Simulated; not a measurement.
# Sn3Zn2Sb4, r2SCAN0: a self-consistent calculation at fixed positions

Program: an electronic-structure code (development build), plane waves with its own PAW datasets. The cell is a known structure type with other elements put in, at an estimated volume. It was generated, and needn't be a real material.

## Input

Lengths are in Å, energies in eV and positions fractional. Keys for the starting density, mixing and convergence are left out.

```yaml
crystal:
  lattice:
    - [0.0, 4.495943, 0.0]
    - [8.236836, -2.247972, 0.0]
    - [2.683203, 0.0, -6.570404]
  atoms:
    - { symbol: Sn, position: [0.14194, 0.28388, 0.40969] }
    - { symbol: Sn, position: [0.85806, 0.71612, 0.59031] }
    - { symbol: Sn, position: [0.0, 0.0, 0.0] }
    - { symbol: Zn, position: [0.33167, 0.66334, 0.97174] }
    - { symbol: Zn, position: [0.66833, 0.33666, 0.02826] }
    - { symbol: Sb, position: [0.20771, 0.41542, 0.80346] }
    - { symbol: Sb, position: [0.79229, 0.58458, 0.19654] }
    - { symbol: Sb, position: [0.49775, 0.9955, 0.68486] }
    - { symbol: Sb, position: [0.50225, 0.0045, 0.31514] }
kpoints:
  mp_grid: { grid: [3, 1, 2], shift: [0, 0, 0] }
magnetization:
  spin_polarized: false
scf:
  occupations: { method: fermi_dirac }
hamiltonian:
  pseudopotentials: { kind: paw }
  xc: r2scan0
basis:
  ecutwfc: 500
```

## Result

The hybrid ran on the mesh above. Its free energy and density were then corrected to a 4×3×3 mesh, by adding the change that an r2SCAN run showed between the two meshes.

- Free energy: -50758.4286 eV per cell, -5639.8254 eV per atom (its zero depends on the PAW datasets)
- Valence electrons: 126
- k-points at the start of the run: 4
- Spin: not polarised

Electrons near each atom are the smooth valence density's integral over a sphere (radii in Å: Sn 1.40, Zn 1.40, Sb 1.40). The spheres may overlap, only waves up to 11 Å⁻¹ are summed, and the values aren't ionic charges.

| Atom | Electrons |
|---|---|
| Sn 1 | 11.95 |
| Sn 2 | 11.95 |
| Sn 3 | 12.04 |
| Zn 4 | 11.20 |
| Zn 5 | 11.20 |
| Sb 6 | 13.18 |
| Sb 7 | 13.18 |
| Sb 8 | 13.21 |
| Sb 9 | 13.21 |

Long-wave Fourier components of the smooth valence density, as its integral over the cell times exp(-iG·r), in electrons:

| h k l | d, Å | Re | Im |
|---|---|---|---|
| 0 1 0 | 7.625 | -0.62 | 0.00 |
| 0 0 1 | 6.570 | 11.4 | 0.00 |
| 0 1 1 | 6.291 | -16.6 | 0.00 |
| 1 0 0 | 4.312 | -2.99 | 0.00 |
| 1 -1 0 | 4.312 | -2.99 | 0.00 |
| 0 1 -1 | 4.247 | -7.88 | 0.00 |
| 0 2 1 | 4.024 | -0.45 | 0.00 |
| 0 2 0 | 3.813 | 14.7 | 0.00 |
| 1 0 1 | 3.796 | 14.9 | 0.00 |
| 1 -1 -1 | 3.796 | 14.9 | 0.00 |
| 0 1 2 | 3.543 | 15.9 | 0.00 |
| 1 0 -1 | 3.441 | -13.2 | 0.00 |
| 1 -1 1 | 3.441 | -13.2 | 0.00 |
| 1 -2 0 | 3.368 | -22.3 | 0.00 |

This state isn't known to be the ground state.
